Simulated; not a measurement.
# CdPN2NiF, a composed functional +U: a self-consistent calculation at fixed positions

Program: an electronic-structure code (development build), plane waves with its own PAW datasets. The cell is a stack of two films. It was generated, and needn't be a real material.

## Input

Lengths are in Å, energies in eV and positions fractional. Keys for the starting density, mixing and convergence are left out.

```yaml
crystal:
  lattice:
    - [3.613836, 0.029906, -0.008876]
    - [-1.781019, 3.094698, -0.031171]
    - [-0.022973, -0.106415, 8.81861]
  atoms:
    - { symbol: Cd, position: [0.014662, 0.721256, 0.443748] }
    - { symbol: P, position: [0.679437, 0.083826, 0.088761] }
    - { symbol: "N", position: [0.370563, 0.424571, 0.623457] }
    - { symbol: "N", position: [0.67825, 0.063054, 0.256383] }
    - { symbol: Ni, position: [0.404066, 0.945937, 0.82477] }
    - { symbol: F, position: [0.727447, 0.584771, 0.928227] }
kpoints:
  mp_grid: { grid: [6, 6, 2], shift: [0.5, 0.0, 0.0] }
magnetization:
  spin_polarized: true
scf:
  occupations: { method: fermi_dirac }
hamiltonian:
  pseudopotentials: { kind: paw }
  xc: { exchange: r2scan, correlation: pbe }
  hubbard:
    projectors: all-electron-ortho-atomic
    sites: [{ species: Ni, l: d, u_eff: 5.57 }]
basis:
  ecutwfc: 500
```

## Result

- Free energy: -16443.7385 eV per cell, -2740.6231 eV per atom (its zero depends on the PAW datasets)
- Energy extrapolated to zero smearing: -16443.7150 eV per cell
- Valence electrons: 60
- k-points at the start of the run: 36
- Spin: collinear
- Total spin moment of the cell: about 3.0 μB

Electrons near each atom are the smooth valence density's integral over a sphere (radii in Å: Cd 1.40, P 1.39, N 1.02, Ni 1.38, F 0.96). The spheres may overlap, only waves up to 11 Å⁻¹ are summed, and the values aren't ionic charges. The spin moments are the program's own, from other spheres that don't overlap.

| Atom | Electrons | Spin moment, μB |
|---|---|---|
| Cd 1 | 18.40 | 0.00 |
| P 2 | 5.53 | 0.02 |
| N 3 | 4.40 | 0.83 |
| N 4 | 5.05 | 0.05 |
| Ni 5 | 16.71 | 1.75 |
| F 6 | 6.73 | 0.05 |

Eigenvalues of the Hubbard occupation matrices (spin up; spin down):

- Ni 5 3d: 0.99 1.00 1.00 1.00 1.00; 0.04 0.17 0.99 1.00 1.00

Long-wave Fourier components of the smooth valence density, as its integral over the cell times exp(-iG·r), in electrons:

| h k l | d, Å | Re | Im |
|---|---|---|---|
| 0 0 1 | 8.817 | -3.79 | 8.05 |
| 0 0 2 | 4.408 | 4.33 | 21.1 |
| 1 0 0 | 3.147 | -3.07 | -1.29 |
| 0 1 0 | 3.109 | 7.32 | 17.0 |
| 1 -1 0 | 3.102 | -14.2 | -16.5 |
| 1 0 -1 | 2.979 | -26.6 | 20.0 |
| 0 1 -1 | 2.954 | 8.25 | -11.3 |
| 1 0 1 | 2.949 | -7.47 | -9.11 |
| 0 0 3 | 2.939 | -15.8 | -4.14 |
| 1 -1 1 | 2.933 | -0.20 | 3.27 |
| 1 -1 -1 | 2.919 | -5.12 | 9.78 |
| 0 1 1 | 2.910 | 5.52 | -3.27 |
| 1 0 -2 | 2.581 | 14.7 | 2.84 |
| 0 1 -2 | 2.569 | 1.25 | 2.52 |

This state isn't known to be the ground state.
